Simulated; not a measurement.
# NBrH4, HSE06: a self-consistent calculation at fixed positions

Program: an electronic-structure code (development build), plane waves with its own PAW datasets. The cell is strained, with displaced atoms. It was generated, and needn't be a real material.

## Input

Lengths are in Å, energies in eV and positions fractional. Keys for the starting density, mixing and convergence are left out.

```yaml
crystal:
  lattice:
    - [4.122175, 0.035343, -0.007017]
    - [0.035343, 4.005532, 0.137159]
    - [-0.007017, 0.137159, 3.939548]
  atoms:
    - { symbol: "N", position: [0.006113, 0.002651, 0.005823] }
    - { symbol: Br, position: [0.505028, 0.496175, 0.482552] }
    - { symbol: H, position: [0.148675, 0.142822, 0.144421] }
    - { symbol: H, position: [0.15125, 0.849663, 0.859674] }
    - { symbol: H, position: [0.850741, 0.858107, 0.144881] }
    - { symbol: H, position: [0.833835, 0.153384, 0.856196] }
kpoints:
  mp_grid: { grid: [3, 3, 3], shift: [0, 0, 0] }
magnetization:
  spin_polarized: false
scf:
  occupations: { method: fermi_dirac }
hamiltonian:
  pseudopotentials: { kind: paw }
  xc: hse06
basis:
  ecutwfc: 420
```

## Result

The hybrid ran on the mesh above. Its free energy and density were then corrected to a 5×5×5 mesh, by adding the change that a PBE run showed between the two meshes.

- Free energy: -3235.7121 eV per cell, -539.2853 eV per atom (its zero depends on the PAW datasets)
- Valence electrons: 16
- k-points at the start of the run: 14
- Spin: not polarised

Electrons near each atom are the smooth valence density's integral over a sphere (radii in Å: N 1.02, Br 1.40, H 0.66). The spheres may overlap, only waves up to 11 Å⁻¹ are summed, and the values aren't ionic charges.

| Atom | Electrons |
|---|---|
| N 1 | 5.65 |
| Br 2 | 6.13 |
| H 3 | 0.96 |
| H 4 | 0.88 |
| H 5 | 0.96 |
| H 6 | 0.84 |

Long-wave Fourier components of the smooth valence density, as the integral over the cell of the density times exp(-iG·r), in electrons:

| h k l | d, Å | Re | Im |
|---|---|---|---|
| 1 0 0 | 4.122 | 1.11 | 0.03 |
| 0 1 0 | 3.998 | 1.25 | -0.18 |
| 0 0 1 | 3.933 | 1.34 | -0.64 |
| 0 1 1 | 2.906 | 6.88 | 0.14 |
| 1 1 0 | 2.895 | 6.85 | -0.17 |
| 1 0 -1 | 2.852 | 6.67 | -0.31 |
| 1 -1 0 | 2.845 | 6.59 | -0.23 |
| 1 0 1 | 2.839 | 6.60 | -0.09 |
| 0 1 -1 | 2.712 | 6.21 | -0.08 |
| 1 1 1 | 2.386 | 1.64 | 0.41 |
| 1 -1 -1 | 2.364 | 1.62 | 1.17 |
| 1 1 -1 | 2.281 | 1.73 | -0.64 |
| 1 -1 1 | 2.250 | 1.67 | -1.08 |
| 2 0 0 | 2.061 | 2.72 | -0.24 |

This state isn't known to be the ground state.
